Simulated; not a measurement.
# RuNaO2, PBEsol with spin-orbit coupling: a self-consistent calculation at fixed positions

Program: an electronic-structure code (development build), plane waves with its own PAW datasets. The cell is strained, with displaced atoms. It was generated, and needn't be a real material.

## Input

Lengths are in Å, energies in eV and positions fractional. Keys for the starting density, mixing and convergence are left out.

```yaml
crystal:
  lattice:
    - [1.515937, 2.740316, -0.021847]
    - [-1.534226, 2.750875, -0.038644]
    - [0.036688, -1.894004, 5.702446]
  atoms:
    - { symbol: Ru, position: [0.488428, 0.510351, 0.506079], spin: 2, spin_axis: [0.00611, -0.3152, 0.94901] }
    - { symbol: Na, position: [0.990114, 0.996583, 0.993412] }
    - { symbol: O, position: [0.231039, 0.240788, 0.711365] }
    - { symbol: O, position: [0.769517, 0.758401, 0.292598] }
kpoints:
  mp_grid: { grid: [7, 7, 3], shift: [0.0, 0.0, 0.5] }
magnetization:
  noncollinear: true
  spin_orbit: true
scf:
  occupations: { method: fermi_dirac }
hamiltonian:
  pseudopotentials: { kind: paw_fr }
  xc: pbesol
basis:
  ecutwfc: 420
```

## Result

- Free energy: -8414.6973 eV per cell, -2103.6743 eV per atom (its zero depends on the PAW datasets)
- Energy extrapolated to zero smearing: -8414.6574 eV per cell
- Valence electrons: 37
- k-points at the start of the run: 147
- Spin: spinor wavefunctions
- Total spin moment of the cell: about (-0.1, -0.9, 0.3) μB

Electrons near each atom are the smooth valence density's integral over a sphere (radii in Å: Ru 1.40, Na 1.40, O 0.95). The spheres may overlap, only waves up to 11 Å⁻¹ are summed, and the values aren't ionic charges. The spin moments are the program's own, under a smooth weight round each atom that overlaps its neighbours', so an atom can show some of a neighbour's spin and they needn't add up to the total.

| Atom | Electrons | Spin moment (x, y, z), μB |
|---|---|---|
| Ru 1 | 15.10 | -0.11, -0.68, 0.25 |
| Na 2 | 8.40 | 0.00, 0.00, 0.00 |
| O 3 | 5.61 | -0.02, -0.10, 0.04 |
| O 4 | 5.59 | -0.02, -0.10, 0.04 |

Long-wave Fourier components of the smooth valence density, as the integral over the cell of the density times exp(-iG·r), in electrons:

| h k l | d, Å | Re | Im |
|---|---|---|---|
| 0 0 1 | 5.681 | -8.39 | 0.88 |
| 0 0 2 | 2.841 | 7.98 | 0.03 |
| 1 1 -1 | 2.720 | -1.66 | -0.12 |
| 0 1 0 | 2.633 | -1.68 | 0.68 |
| 1 0 0 | 2.626 | -1.14 | -0.22 |
| 1 1 0 | 2.596 | 6.68 | 0.58 |
| 0 1 -1 | 2.566 | 6.66 | -0.46 |
| 1 0 -1 | 2.539 | 6.48 | 0.95 |
| 1 1 -2 | 2.331 | 19.9 | 0.80 |
| 1 0 1 | 2.254 | 19.1 | 0.74 |
| 0 1 1 | 2.244 | 19.2 | -0.42 |
| 0 1 -2 | 2.125 | 1.91 | -0.33 |
| 1 1 1 | 2.115 | 1.73 | 0.85 |
| 1 0 -2 | 2.098 | 1.64 | -0.99 |

This state isn't known to be the ground state.
